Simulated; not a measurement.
# EuNaCs2Cl6, PBE +U: a self-consistent calculation at fixed positions

Program: an electronic-structure code (development build), plane waves with its own PAW datasets. The cell is a known structure type with other elements put in, at an estimated volume. It was generated, and needn't be a real material.

## Input

Lengths are in Å, energies in eV and positions fractional. Keys for the starting density, mixing and convergence are left out.

```yaml
crystal:
  lattice:
    - [0.0, 5.47016464, 5.47016464]
    - [5.47016464, 0.0, 5.47016464]
    - [5.47016464, 5.47016464, 0.0]
  atoms:
    - { symbol: Eu, position: [0.0, 0.0, 0.0], spin: 6.0 }
    - { symbol: Na, position: [0.5, 0.5, 0.5] }
    - { symbol: Cs, position: [0.25, 0.25, 0.25] }
    - { symbol: Cs, position: [0.75, 0.75, 0.75] }
    - { symbol: Cl, position: [0.749535451, 0.250464549, 0.250464549] }
    - { symbol: Cl, position: [0.250464549, 0.749535451, 0.749535451] }
    - { symbol: Cl, position: [0.250464549, 0.749535451, 0.250464549] }
    - { symbol: Cl, position: [0.749535451, 0.250464549, 0.749535451] }
    - { symbol: Cl, position: [0.250464549, 0.250464549, 0.749535451] }
    - { symbol: Cl, position: [0.749535451, 0.749535451, 0.250464549] }
kpoints:
  mp_grid: { grid: [3, 3, 3], shift: [0.0, 0.0, 0.0] }
magnetization:
  spin_polarized: true
scf:
  occupations: { method: fermi_dirac }
hamiltonian:
  pseudopotentials: { kind: paw }
  xc: pbe
  hubbard:
    projectors: all-electron-ortho-atomic
    sites: [{ species: Eu, l: f, u_eff: 2.29 }]
basis:
  ecutwfc: 420
```

## Result

- Free energy: -28091.1139 eV per cell, -2809.1114 eV per atom (its zero depends on the PAW datasets)
- Energy extrapolated to zero smearing: -28091.0742 eV per cell
- Valence electrons: 86
- k-points at the start of the run: 14 (the crystal's symmetry wasn't imposed)
- Spin: collinear
- Total spin moment of the cell: about 6.1 μB

Electrons near each atom are the smooth valence density's integral over a sphere (radii in Å: Eu 1.40, Na 1.40, Cs 1.40, Cl 1.28). The spheres may overlap, only waves up to 11 Å⁻¹ are summed, and the values aren't ionic charges. The spin moments are the program's own, from other spheres that don't overlap.

| Atom | Electrons | Spin moment, μB |
|---|---|---|
| Eu 1 | 14.60 | 6.18 |
| Na 2 | 8.30 | 0.00 |
| Cs 3 | 6.67 | 0.00 |
| Cs 4 | 6.67 | 0.00 |
| Cl 5 | 6.22 | -0.03 |
| Cl 6 | 6.22 | -0.03 |
| Cl 7 | 6.22 | -0.03 |
| Cl 8 | 6.22 | -0.03 |
| Cl 9 | 6.22 | -0.03 |
| Cl 10 | 6.22 | -0.03 |

Eigenvalues of the Hubbard occupation matrices (spin up; spin down):

- Eu 1 4f: 0.28 1.00 1.00 1.00 1.00 1.00 1.00; 0.00 0.00 0.00 0.00 0.01 0.01 0.01

Long-wave Fourier components of the smooth valence density, as its integral over the cell times exp(-iG·r), in electrons:

| h k l | d, Å | Re | Im |
|---|---|---|---|
| 0 0 1 | 6.316 | 6.08 | 0.00 |
| 0 1 0 | 6.316 | 6.08 | 0.00 |
| 1 0 0 | 6.316 | 6.08 | 0.00 |
| 1 1 1 | 6.316 | 6.08 | 0.00 |
| 0 1 1 | 5.470 | 20.8 | 0.00 |
| 1 0 1 | 5.470 | 20.8 | 0.00 |
| 1 1 0 | 5.470 | 20.8 | 0.00 |
| 0 1 -1 | 3.868 | 18.2 | 0.00 |
| 1 0 -1 | 3.868 | 18.2 | 0.00 |
| 1 1 2 | 3.868 | 18.2 | 0.00 |
| 1 2 1 | 3.868 | 18.2 | 0.00 |
| 1 -1 0 | 3.868 | 18.2 | 0.00 |
| 2 1 1 | 3.868 | 18.2 | 0.00 |
| 0 1 2 | 3.299 | 3.46 | 0.00 |

This state isn't known to be the ground state.
